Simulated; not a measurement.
# Cs2Ir4H6, r2SCAN: a self-consistent calculation at fixed positions

Program: an electronic-structure code (development build), plane waves with its own PAW datasets. The cell is a known structure type with other elements put in, at an estimated volume. It was generated, and needn't be a real material.

## Input

Lengths are in Å, energies in eV and positions fractional. Keys for the starting density, mixing and convergence are left out.

```yaml
crystal:
  lattice:
    - [0.0, 4.66456863, 0.0]
    - [4.66456863, 0.0, 0.0]
    - [2.33228432, 2.33228432, -8.23335426]
  atoms:
    - { symbol: Cs, position: [0.875, 0.125, 0.75] }
    - { symbol: Cs, position: [0.125, 0.875, 0.25] }
    - { symbol: Ir, position: [0.706, 0.456, 0.088] }
    - { symbol: Ir, position: [0.456, 0.706, 0.588] }
    - { symbol: Ir, position: [0.294, 0.544, 0.912] }
    - { symbol: Ir, position: [0.544, 0.294, 0.412] }
    - { symbol: H, position: [0.625, 0.375, 0.25] }
    - { symbol: H, position: [0.375, 0.625, 0.75] }
    - { symbol: H, position: [0.5, 0.5, 0.0] }
    - { symbol: H, position: [0.5, 0.0, 0.5] }
    - { symbol: H, position: [0.0, 0.5, 0.0] }
    - { symbol: H, position: [0.5, 0.5, 0.5] }
kpoints:
  mp_grid: { grid: [4, 4, 3], shift: [0.0, 0.0, 0.0] }
magnetization:
  spin_polarized: false
scf:
  occupations: { method: fermi_dirac, width: 0.1049 }
  lower_state_search: "off"
hamiltonian:
  pseudopotentials: { kind: paw }
  xc: r2scan
basis:
  ecutwfc: 500
```

## Result

- Free energy: -59242.2369 eV per cell, -4936.8531 eV per atom (its zero depends on the PAW datasets)
- Energy extrapolated to zero smearing: -59242.1181 eV per cell
- Valence electrons: 92
- k-points at the start of the run: 17
- Spin: not polarised

Electrons near each atom are the smooth valence density's integral over a sphere (radii in Å: Cs 1.40, Ir 1.40, H 0.66). The spheres may overlap, only waves up to 11 Å⁻¹ are summed, and the values aren't ionic charges.

| Atom | Electrons |
|---|---|
| Cs 1 | 6.72 |
| Cs 2 | 6.72 |
| Ir 3 | 16.99 |
| Ir 4 | 16.99 |
| Ir 5 | 16.99 |
| Ir 6 | 16.99 |
| H 7 | 1.42 |
| H 8 | 1.42 |
| H 9 | 1.30 |
| H 10 | 1.30 |
| H 11 | 1.30 |
| H 12 | 1.30 |

Long-wave Fourier components of the smooth valence density, as its integral over the cell times exp(-iG·r), in electrons:

| h k l | d, Å | Re | Im |
|---|---|---|---|
| 0 1 0 | 4.488 | -28.0 | 0.00 |
| 1 0 0 | 4.488 | -28.0 | 0.00 |
| 0 1 1 | 4.488 | -28.0 | 0.00 |
| 1 0 1 | 4.488 | 28.0 | 0.00 |
| 0 0 2 | 4.117 | 14.8 | 0.00 |
| 0 1 -1 | 3.554 | -4.43 | 0.00 |
| 1 0 -1 | 3.554 | 4.43 | 0.00 |
| 0 1 2 | 3.554 | -4.43 | 0.00 |
| 1 0 2 | 3.554 | -4.43 | 0.00 |
| 1 -1 1 | 3.062 | -29.0 | 0.00 |
| 1 -1 -1 | 3.062 | 29.0 | 0.00 |
| 1 1 0 | 3.062 | 29.0 | 0.00 |
| 1 1 2 | 3.062 | -29.0 | 0.00 |
| 0 1 3 | 2.690 | -24.7 | 0.00 |

This state isn't known to be the ground state.
